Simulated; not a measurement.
# CuEr, PBE: a self-consistent calculation at fixed positions

Program: an electronic-structure code (development build), plane waves with its own PAW datasets. The cell is a slab in vacuum. It was generated, and needn't be a real material.

## Input

Lengths are in Å, energies in eV and positions fractional. Keys for the starting density, mixing and convergence are left out.

```yaml
crystal:
  lattice:
    - [3.400309, 0.0, 0.0]
    - [0.04889, 3.133253, 0.0]
    - [0.0, 0.0, 18.60286274]
  atoms:
    - { symbol: Cu, position: [0.049192, 0.020841, 0.54308108] }
    - { symbol: Er, position: [0.485106, 0.642958, 0.45691892] }
kpoints:
  mp_grid: { grid: [5, 6, 1], shift: [0.0, 0.0, 0.0] }
magnetization:
  spin_polarized: false
scf:
  occupations: { method: fermi_dirac, width: 0.0248 }
  lower_state_search: "off"
hamiltonian:
  pseudopotentials: { kind: paw }
  xc: pbe
efield:
  axis: 3
  dipole_correction: true
basis:
  ecutwfc: 420
```

## Result

- Free energy: -18709.3194 eV per cell, -9354.6597 eV per atom (its zero depends on the PAW datasets)
- Energy extrapolated to zero smearing: -18709.2779 eV per cell
- Valence electrons: 41
- k-points at the start of the run: 16
- Spin: not polarised

Electrons near each atom are the smooth valence density's integral over a sphere (radii in Å: Cu 1.40, Er 1.40). The spheres may overlap, only waves up to 11 Å⁻¹ are summed, and the values aren't ionic charges.

| Atom | Electrons |
|---|---|
| Cu 1 | 18.37 |
| Er 2 | 20.16 |

Long-wave Fourier components of the smooth valence density, as the integral over the cell of the density times exp(-iG·r), in electrons:

| h k l | d, Å | Re | Im |
|---|---|---|---|
| 0 0 1 | 18.603 | -39.1 | -0.74 |
| 0 0 2 | 9.301 | 33.6 | 1.20 |
| 0 0 3 | 6.201 | -25.7 | -1.30 |
| 0 0 4 | 4.651 | 16.5 | 1.09 |
| 0 0 5 | 3.721 | -7.18 | -0.69 |
| 1 0 0 | 3.400 | -0.93 | -6.13 |
| 1 0 1 | 3.345 | 1.71 | 13.8 |
| 1 0 -1 | 3.345 | 0.01 | -2.06 |
| 1 0 2 | 3.193 | -2.28 | -20.1 |
| 1 0 -2 | 3.193 | 0.95 | 9.85 |
| 0 1 0 | 3.133 | 5.42 | 9.71 |
| 0 0 6 | 3.100 | -1.41 | 0.20 |
| 0 1 1 | 3.090 | -1.64 | -2.98 |
| 0 1 -1 | 3.090 | -8.78 | -15.6 |

This state isn't known to be the ground state. Spin polarisation was switched off, and a magnetic state may lie much lower.
